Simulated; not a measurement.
# Ti2O2, PBE +U: a self-consistent calculation at fixed positions

Program: an electronic-structure code (development build), plane waves with its own PAW datasets. The cell is a known structure type with other elements put in, at an estimated volume. It was generated, and needn't be a real material.

## Input

Lengths are in Å, energies in eV and positions fractional. Keys for the starting density, mixing and convergence are left out.

```yaml
crystal:
  lattice:
    - [4.5152947, 2.25764735, 2.25764735]
    - [2.25764735, 4.5152947, 2.25764735]
    - [2.25764735, 2.25764735, 4.5152947]
  atoms:
    - { symbol: Ti, position: [0.0, 0.0, 0.0], spin: 2.0 }
    - { symbol: Ti, position: [0.5, 0.5, 0.5], spin: 2.0 }
    - { symbol: O, position: [0.25, 0.25, 0.25] }
    - { symbol: O, position: [0.75, 0.75, 0.75] }
kpoints:
  mp_grid: { grid: [7, 7, 7], shift: [0.0, 0.0, 0.0] }
magnetization:
  spin_polarized: true
scf:
  occupations: { method: gaussian, width: 0.0294 }
hamiltonian:
  pseudopotentials: { kind: paw }
  xc: pbe
  hubbard:
    projectors: all-electron-ortho-atomic
    sites: [{ species: Ti, l: d, u_eff: 3.46 }]
basis:
  ecutwfc: 420
```

## Result

- Free energy: -6133.6262 eV per cell, -1533.4065 eV per atom (its zero depends on the PAW datasets)
- Energy extrapolated to zero smearing: -6133.6262 eV per cell
- Valence electrons: 36
- k-points at the start of the run: 172 (the crystal's symmetry wasn't imposed)
- Spin: collinear
- Total spin moment of the cell: about 0.0 μB

Electrons near each atom are the smooth valence density's integral over a sphere (radii in Å: Ti 1.40, O 0.95). The spheres may overlap, only waves up to 11 Å⁻¹ are summed, and the values aren't ionic charges. The spin moments are the program's own, from other spheres that don't overlap.

| Atom | Electrons | Spin moment, μB |
|---|---|---|
| Ti 1 | 10.94 | 1.37 |
| Ti 2 | 10.94 | -1.37 |
| O 3 | 5.73 | 0.00 |
| O 4 | 5.73 | 0.00 |

Long-wave Fourier components of the smooth valence density, as its integral over the cell times exp(-iG·r), in electrons:

| h k l | d, Å | Re | Im |
|---|---|---|---|
| 0 1 1 | 2.607 | 5.10 | 0.00 |
| 1 0 1 | 2.607 | 4.93 | 0.00 |
| 1 1 0 | 2.607 | 4.93 | 0.00 |
| 2 2 2 | 2.607 | 4.93 | 0.00 |
| 1 2 1 | 2.258 | 18.4 | 0.00 |
| 2 1 1 | 2.258 | 18.4 | 0.00 |
| 1 1 2 | 2.258 | 18.4 | 0.00 |
| 3 3 2 | 1.596 | 10.8 | 0.00 |
| 1 -1 0 | 1.596 | 11.2 | 0.00 |
| 2 3 3 | 1.596 | 11.2 | 0.00 |
| 0 1 -1 | 1.596 | 10.8 | 0.00 |
| 1 0 -1 | 1.596 | 11.2 | 0.00 |
| 3 2 3 | 1.596 | 10.8 | 0.00 |
| 0 2 0 | 1.361 | 2.10 | 0.00 |

This state isn't known to be the ground state.
